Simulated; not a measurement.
# Ni, a composed functional: a self-consistent calculation at fixed positions

Program: an electronic-structure code (development build), plane waves with its own PAW datasets. The cell is a known structure type with other elements put in, at an estimated volume. It was generated, and needn't be a real material.

## Input

Lengths are in Å, energies in eV and positions fractional. Keys for the starting density, mixing and convergence are left out.

```yaml
crystal:
  lattice:
    - [-1.449266, 1.449266, 1.449266]
    - [1.449266, -1.449266, 1.449266]
    - [1.449266, 1.449266, -1.449266]
  atoms:
    - { symbol: Ni, position: [0.0, 0.0, 0.0] }
kpoints:
  mp_grid: { grid: [9, 9, 9], shift: [0.5, 0.5, 0.5] }
magnetization:
  spin_polarized: false
scf:
  occupations: { method: cold, width: 0.0126 }
  lower_state_search: "off"
hamiltonian:
  pseudopotentials: { kind: paw }
  xc: { exchange: rpbe, correlation: pbe }
basis:
  ecutwfc: 420
```

## Result

- Free energy: -5844.5643 eV per cell, -5844.5643 eV per atom (its zero depends on the PAW datasets)
- Energy extrapolated to zero smearing: -5844.5643 eV per cell
- Valence electrons: 18
- k-points at the start of the run: 35
- Spin: not polarised

Electrons near each atom are the smooth valence density's integral over a sphere (radii in Å: Ni 1.38). The spheres may overlap, only waves up to 11 Å⁻¹ are summed, and the values aren't ionic charges.

| Atom | Electrons |
|---|---|
| Ni 1 | 17.50 |

Long-wave Fourier components of the smooth valence density, as its integral over the cell times exp(-iG·r), in electrons:

| h k l | d, Å | Re | Im |
|---|---|---|---|
| 0 0 1 | 2.050 | 10.7 | 0.00 |
| 0 1 0 | 2.050 | 10.7 | 0.00 |
| 0 1 -1 | 2.050 | 10.7 | 0.00 |
| 1 0 0 | 2.050 | 10.7 | 0.00 |
| 1 0 -1 | 2.050 | 10.7 | 0.00 |
| 1 -1 0 | 2.050 | 10.7 | 0.00 |
| 1 1 -1 | 1.449 | 7.52 | 0.00 |
| 1 -1 1 | 1.449 | 7.52 | 0.00 |
| 1 -1 -1 | 1.449 | 7.52 | 0.00 |
| 0 1 1 | 1.183 | 5.49 | 0.00 |
| 0 1 -2 | 1.183 | 5.49 | 0.00 |
| 0 2 -1 | 1.183 | 5.49 | 0.00 |
| 1 0 1 | 1.183 | 5.49 | 0.00 |
| 1 0 -2 | 1.183 | 5.49 | 0.00 |

This state isn't known to be the ground state.
